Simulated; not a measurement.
# Fe2C2S6, a composed functional: a self-consistent calculation at fixed positions

Program: an electronic-structure code (development build), plane waves with its own PAW datasets. The cell is a known structure type with other elements put in, then strained and with its atoms displaced. It was generated, and needn't be a real material.

## Input

Lengths are in Å, energies in eV and positions fractional. Keys for the starting density, mixing and convergence are left out.

```yaml
crystal:
  lattice:
    - [2.807727, 4.779923, -0.050017]
    - [-2.779407, 4.763573, 0.013195]
    - [-0.070112, -3.20157, 5.426756]
  atoms:
    - { symbol: Fe, position: [0.986795, 0.039157, 0.995472] }
    - { symbol: Fe, position: [0.537847, 0.399887, 0.502302] }
    - { symbol: C, position: [0.299408, 0.191525, 0.763822] }
    - { symbol: C, position: [0.738606, 0.721326, 0.25746] }
    - { symbol: S, position: [0.580807, 0.942844, 0.712726] }
    - { symbol: S, position: [0.265391, 0.547622, 0.762361] }
    - { symbol: S, position: [0.931801, 0.249226, 0.759473] }
    - { symbol: S, position: [0.404353, 0.096169, 0.292487] }
    - { symbol: S, position: [0.803279, 0.427101, 0.260958] }
    - { symbol: S, position: [0.02778, 0.71895, 0.205463] }
kpoints:
  mp_grid: { grid: [4, 4, 4], shift: [0.0, 0.0, 0.0] }
magnetization:
  spin_polarized: false
scf:
  occupations: { method: gaussian, width: 0.0414 }
  lower_state_search: "off"
hamiltonian:
  pseudopotentials: { kind: paw }
  xc: { exchange: { rpbe: 0.8, pbe: 0.2 }, correlation: lda }
basis:
  ecutwfc: 420
```

## Result

- Free energy: -15060.2644 eV per cell, -1506.0264 eV per atom (its zero depends on the PAW datasets)
- Energy extrapolated to zero smearing: -15060.2621 eV per cell
- Valence electrons: 76
- k-points at the start of the run: 36
- Spin: not polarised

Electrons near each atom are the smooth valence density's integral over a sphere (radii in Å: Fe 1.40, C 1.06, S 1.32). The spheres may overlap, only waves up to 11 Å⁻¹ are summed, and the values aren't ionic charges.

| Atom | Electrons |
|---|---|
| Fe 1 | 16.29 |
| Fe 2 | 16.48 |
| C 3 | 4.23 |
| C 4 | 4.40 |
| S 5 | 5.99 |
| S 6 | 5.48 |
| S 7 | 5.80 |
| S 8 | 5.92 |
| S 9 | 6.21 |
| S 10 | 5.54 |

Long-wave Fourier components of the smooth valence density, as its integral over the cell times exp(-iG·r), in electrons:

| h k l | d, Å | Re | Im |
|---|---|---|---|
| 0 0 1 | 5.413 | -0.53 | 0.81 |
| 0 1 0 | 4.630 | 1.55 | -12.9 |
| 1 0 0 | 4.603 | 0.97 | 4.96 |
| 1 1 -1 | 4.587 | 4.27 | -9.55 |
| 1 0 -1 | 4.196 | 21.8 | -0.36 |
| 0 1 -1 | 4.110 | 14.6 | 2.74 |
| 1 1 0 | 4.100 | 15.3 | 2.75 |
| 0 1 1 | 3.126 | 25.1 | 6.83 |
| 1 1 -2 | 3.104 | 27.0 | 3.31 |
| 1 0 1 | 3.074 | 30.1 | -4.22 |
| 1 -1 0 | 2.793 | 15.1 | -6.33 |
| 2 1 -1 | 2.771 | 18.3 | 0.42 |
| 1 2 -1 | 2.757 | 13.5 | 6.64 |
| 1 0 -2 | 2.725 | -0.96 | 3.04 |

This state isn't known to be the ground state.
